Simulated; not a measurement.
# SnHgK2Se4, r2SCAN: a self-consistent calculation at fixed positions

Program: an electronic-structure code (development build), plane waves with its own PAW datasets. The cell is strained, with displaced atoms. It was generated, and needn't be a real material.

## Input

Lengths are in Å, energies in eV and positions fractional. Keys for the starting density, mixing and convergence are left out.

```yaml
crystal:
  lattice:
    - [-4.046303, 4.022666, 3.467149]
    - [4.075581, -4.009167, 3.485468]
    - [4.034255, 3.99712, -3.451478]
  atoms:
    - { symbol: Sn, position: [0.491911, 0.495472, 0.010834] }
    - { symbol: Hg, position: [0.030723, 0.992144, 0.000368] }
    - { symbol: K, position: [0.507158, 0.035095, 0.473653] }
    - { symbol: K, position: [0.987653, 0.495796, 0.490788] }
    - { symbol: Se, position: [0.566491, 0.549634, 0.641123] }
    - { symbol: Se, position: [0.423639, 0.1045, 0.016749] }
    - { symbol: Se, position: [0.920299, 0.933623, 0.36465] }
    - { symbol: Se, position: [0.106594, 0.418742, 0.991887] }
kpoints:
  mp_grid: { grid: [4, 4, 3], shift: [0.5, 0.5, 0.0] }
magnetization:
  spin_polarized: false
scf:
  occupations: { method: fermi_dirac }
  lower_state_search: "off"
hamiltonian:
  pseudopotentials: { kind: paw }
  xc: r2scan
basis:
  ecutwfc: 500
```

## Result

- Free energy: -44869.6519 eV per cell, -5608.7065 eV per atom (its zero depends on the PAW datasets)
- Energy extrapolated to zero smearing: -44869.6519 eV per cell
- Valence electrons: 116
- k-points at the start of the run: 24
- Spin: not polarised

Electrons near each atom are the smooth valence density's integral over a sphere (radii in Å: Sn 1.40, Hg 1.40, K 1.40, Se 1.40). The spheres may overlap, only waves up to 11 Å⁻¹ are summed, and the values aren't ionic charges.

| Atom | Electrons |
|---|---|
| Sn 1 | 12.33 |
| Hg 2 | 18.69 |
| K 3 | 7.86 |
| K 4 | 7.82 |
| Se 5 | 14.97 |
| Se 6 | 15.29 |
| Se 7 | 14.97 |
| Se 8 | 15.19 |

Long-wave Fourier components of the smooth valence density, as its integral over the cell times exp(-iG·r), in electrons:

| h k l | d, Å | Re | Im |
|---|---|---|---|
| 1 -1 0 | 5.711 | 30.9 | -5.58 |
| 0 0 1 | 5.694 | 24.3 | -2.88 |
| 0 1 0 | 5.300 | 3.78 | -6.62 |
| 1 0 0 | 5.263 | 3.38 | -5.65 |
| 1 0 -1 | 5.256 | 3.48 | -12.0 |
| 0 1 -1 | 5.243 | 4.59 | 2.26 |
| 1 -1 -1 | 4.055 | 10.4 | -2.85 |
| 1 -1 1 | 4.010 | 10.0 | -0.30 |
| 1 1 -1 | 3.476 | -13.9 | -2.04 |
| 1 -2 0 | 3.220 | 5.28 | -34.2 |
| 0 1 1 | 3.219 | 3.92 | -33.8 |
| 2 -1 -1 | 3.205 | 5.17 | 22.9 |
| 1 0 1 | 3.199 | 3.58 | -35.4 |
| 1 -2 1 | 3.196 | 2.75 | -36.1 |

This state isn't known to be the ground state.
